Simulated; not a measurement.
# Si2Os2Ce, PBEsol +U with spin-orbit coupling: a self-consistent calculation at fixed positions

Program: an electronic-structure code (development build), plane waves with its own PAW datasets. The cell is a known structure type with other elements put in, at an estimated volume. It was generated, and needn't be a real material.

## Input

Lengths are in Å, energies in eV and positions fractional. Keys for the starting density, mixing and convergence are left out.

```yaml
crystal:
  lattice:
    - [0.0, 4.148431, 0.0]
    - [4.148431, 0.0, 0.0]
    - [2.074216, 2.074216, -4.921324]
  atoms:
    - { symbol: Si, position: [0.375, 0.375, 0.25] }
    - { symbol: Si, position: [0.625, 0.625, 0.75] }
    - { symbol: Os, position: [0.75, 0.25, 0.5], spin: 2, spin_axis: [0.28515, 0.67895, -0.67654] }
    - { symbol: Os, position: [0.25, 0.75, 0.5], spin: 2, spin_axis: [-0.3842, 0.14641, 0.91157] }
    - { symbol: Ce, position: [0.0, 0.0, 0.0], spin: 1, spin_axis: [0.28515, 0.67895, -0.67654] }
kpoints:
  mp_grid: { grid: [5, 5, 4], shift: [0.0, 0.0, 0.0] }
magnetization:
  noncollinear: true
  spin_orbit: true
scf:
  occupations: { method: fermi_dirac }
hamiltonian:
  pseudopotentials: { kind: paw_fr }
  xc: pbesol
  hubbard:
    projectors: all-electron-ortho-atomic
    sites: [{ species: Ce, l: f, u: 3.57, j: 0.95 }]
basis:
  ecutwfc: 420
```

## Result

- Free energy: -30296.0446 eV per cell, -6059.2089 eV per atom (its zero depends on the PAW datasets)
- Energy extrapolated to zero smearing: -30295.9934 eV per cell
- Valence electrons: 52
- k-points at the start of the run: 100
- Spin: spinor wavefunctions
- Total spin moment of the cell: about (0.0, 0.0, -0.1) μB

Electrons near each atom are the smooth valence density's integral over a sphere (radii in Å: Si 1.40, Os 1.40, Ce 1.40). The spheres may overlap, only waves up to 11 Å⁻¹ are summed, and the values aren't ionic charges. The spin moments are the program's own, under a smooth weight round each atom that overlaps its neighbours', so an atom can show some of a neighbour's spin and they needn't add up to the total.

| Atom | Electrons | Spin moment (x, y, z), μB |
|---|---|---|
| Si 1 | 4.08 | 0.00, 0.00, 0.00 |
| Si 2 | 4.08 | 0.00, 0.00, 0.00 |
| Os 3 | 15.12 | 0.00, 0.00, 0.00 |
| Os 4 | 15.12 | 0.00, 0.00, 0.00 |
| Ce 5 | 9.39 | 0.00, 0.00, -0.04 |

Eigenvalues of the Hubbard occupation matrices (spin and orbital together):

- Ce 5 4f: 0.01 0.01 0.01 0.01 0.01 0.01 0.01 0.01 0.01 0.02 0.02 0.02 0.03 0.92

Long-wave Fourier components of the smooth valence density, as its integral over the cell times exp(-iG·r), in electrons:

| h k l | d, Å | Re | Im |
|---|---|---|---|
| 0 0 1 | 4.921 | -17.6 | 0.00 |
| 0 1 1 | 3.823 | 3.86 | 0.00 |
| 1 0 1 | 3.823 | 3.86 | 0.00 |
| 0 1 0 | 3.823 | 3.86 | 0.00 |
| 1 0 0 | 3.823 | 3.86 | 0.00 |
| 1 -1 0 | 2.933 | -11.3 | 0.00 |
| 1 1 1 | 2.933 | -11.3 | 0.00 |
| 0 1 2 | 2.573 | 4.30 | 0.00 |
| 1 0 2 | 2.573 | 4.30 | 0.00 |
| 0 1 -1 | 2.573 | 4.30 | 0.00 |
| 1 0 -1 | 2.573 | 4.30 | 0.00 |
| 1 1 2 | 2.520 | 17.9 | 0.00 |
| 1 -1 1 | 2.520 | 17.9 | 0.00 |
| 1 -1 -1 | 2.520 | 17.9 | 0.00 |

This state isn't known to be the ground state. An open f shell has many self-consistent states, and a run often ends in a higher one.
